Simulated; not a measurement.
# Ba2C4Cl2Sb2, r2SCAN: a self-consistent calculation at fixed positions

Program: an electronic-structure code (development build), plane waves with its own PAW datasets. The cell is a known structure type with other elements put in, at an estimated volume. It was generated, and needn't be a real material.

## Input

Lengths are in Å, energies in eV and positions fractional. Keys for the starting density, mixing and convergence are left out.

```yaml
crystal:
  lattice:
    - [5.84955, 0.0, 0.0]
    - [2.924775, -6.397101, 0.0]
    - [0.0, 0.0, -5.514518]
  atoms:
    - { symbol: Ba, position: [0.8711, 0.2578, 0.75] }
    - { symbol: Ba, position: [0.1289, 0.7422, 0.25] }
    - { symbol: C, position: [0.2839, 0.0, 0.0] }
    - { symbol: C, position: [0.7161, 0.0, 0.5] }
    - { symbol: C, position: [0.7161, 0.0, 0.0] }
    - { symbol: C, position: [0.2839, 0.0, 0.5] }
    - { symbol: Cl, position: [0.2468, 0.5064, 0.75] }
    - { symbol: Cl, position: [0.7532, 0.4936, 0.25] }
    - { symbol: Sb, position: [0.5694, 0.8612, 0.75] }
    - { symbol: Sb, position: [0.4306, 0.1388, 0.25] }
kpoints:
  mp_grid: { grid: [4, 3, 3], shift: [0.5, 0.5, 0.0] }
magnetization:
  spin_polarized: false
scf:
  occupations: { method: fermi_dirac }
  lower_state_search: "off"
hamiltonian:
  pseudopotentials: { kind: paw }
  xc: r2scan
basis:
  ecutwfc: 500
```

## Result

- Free energy: -28094.7059 eV per cell, -2809.4706 eV per atom (its zero depends on the PAW datasets)
- Energy extrapolated to zero smearing: -28094.6409 eV per cell
- Valence electrons: 80
- k-points at the start of the run: 12
- Spin: not polarised

Electrons near each atom are the smooth valence density's integral over a sphere (radii in Å: Ba 1.40, C 1.06, Cl 1.28, Sb 1.40). The spheres may overlap, only waves up to 11 Å⁻¹ are summed, and the values aren't ionic charges.

| Atom | Electrons |
|---|---|
| Ba 1 | 7.43 |
| Ba 2 | 7.43 |
| C 3 | 3.68 |
| C 4 | 3.68 |
| C 5 | 3.68 |
| C 6 | 3.68 |
| Cl 7 | 6.24 |
| Cl 8 | 6.24 |
| Sb 9 | 13.66 |
| Sb 10 | 13.66 |

Long-wave Fourier components of the smooth valence density, as its integral over the cell times exp(-iG·r), in electrons:

| h k l | d, Å | Re | Im |
|---|---|---|---|
| 0 1 0 | 6.397 | 18.1 | 0.00 |
| 1 0 0 | 5.320 | -15.4 | 0.00 |
| 1 1 0 | 5.320 | -15.4 | 0.00 |
| 0 1 1 | 4.177 | -6.24 | 0.00 |
| 0 1 -1 | 4.177 | 6.24 | 0.00 |
| 1 0 1 | 3.829 | -6.65 | 0.00 |
| 1 0 -1 | 3.829 | 6.65 | 0.00 |
| 1 1 1 | 3.829 | 6.65 | 0.00 |
| 1 1 -1 | 3.829 | -6.65 | 0.00 |
| 1 2 0 | 3.446 | -14.3 | 0.00 |
| 1 -1 0 | 3.446 | -14.3 | 0.00 |
| 0 2 0 | 3.199 | 6.71 | 0.00 |
| 2 1 0 | 2.925 | 22.1 | 0.00 |
| 1 2 1 | 2.922 | 27.8 | 0.00 |

This state isn't known to be the ground state.
